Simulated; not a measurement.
# O3SrHf, r2SCAN: a self-consistent calculation at fixed positions

Program: an electronic-structure code (development build), plane waves with its own PAW datasets. The cell is a known structure type with other elements put in, at an estimated volume. It was generated, and needn't be a real material.

## Input

Lengths are in Å, energies in eV and positions fractional. Keys for the starting density, mixing and convergence are left out.

```yaml
crystal:
  lattice:
    - [4.108874, 0.0, 0.0]
    - [0.0, 4.108874, 0.0]
    - [0.0, 0.0, 4.108874]
  atoms:
    - { symbol: O, position: [0.0, 0.5, 0.5] }
    - { symbol: O, position: [0.5, 0.0, 0.5] }
    - { symbol: O, position: [0.5, 0.5, 0.0] }
    - { symbol: Sr, position: [0.0, 0.0, 0.0] }
    - { symbol: Hf, position: [0.5, 0.5, 0.5] }
kpoints:
  mp_grid: { grid: [5, 5, 5], shift: [0.0, 0.0, 0.0] }
magnetization:
  spin_polarized: false
scf:
  occupations: { method: fermi_dirac, width: 0.1098 }
  lower_state_search: "off"
hamiltonian:
  pseudopotentials: { kind: paw }
  xc: r2scan
basis:
  ecutwfc: 500
```

## Result

- Free energy: -21004.1953 eV per cell, -4200.8391 eV per atom (its zero depends on the PAW datasets)
- Energy extrapolated to zero smearing: -21004.1953 eV per cell
- Valence electrons: 54
- k-points at the start of the run: 10
- Spin: not polarised

Electrons near each atom are the smooth valence density's integral over a sphere (radii in Å: O 0.95, Sr 1.40, Hf 1.40). The spheres may overlap, only waves up to 11 Å⁻¹ are summed, and the values aren't ionic charges.

| Atom | Electrons |
|---|---|
| O 1 | 5.80 |
| O 2 | 5.80 |
| O 3 | 5.80 |
| Sr 4 | 7.96 |
| Hf 5 | 24.59 |

Long-wave Fourier components of the smooth valence density, as its integral over the cell times exp(-iG·r), in electrons:

| h k l | d, Å | Re | Im |
|---|---|---|---|
| 0 0 1 | 4.109 | -19.5 | 0.00 |
| 0 1 0 | 4.109 | -19.5 | 0.00 |
| 1 0 0 | 4.109 | -19.5 | 0.00 |
| 0 1 1 | 2.905 | 16.9 | 0.00 |
| 0 1 -1 | 2.905 | 16.9 | 0.00 |
| 1 0 1 | 2.905 | 16.9 | 0.00 |
| 1 0 -1 | 2.905 | 16.9 | 0.00 |
| 1 1 0 | 2.905 | 16.9 | 0.00 |
| 1 -1 0 | 2.905 | 16.9 | 0.00 |
| 1 1 1 | 2.372 | 0.08 | 0.00 |
| 1 1 -1 | 2.372 | 0.08 | 0.00 |
| 1 -1 1 | 2.372 | 0.08 | 0.00 |
| 1 -1 -1 | 2.372 | 0.08 | 0.00 |
| 0 0 2 | 2.054 | 24.6 | 0.00 |

This state isn't known to be the ground state.
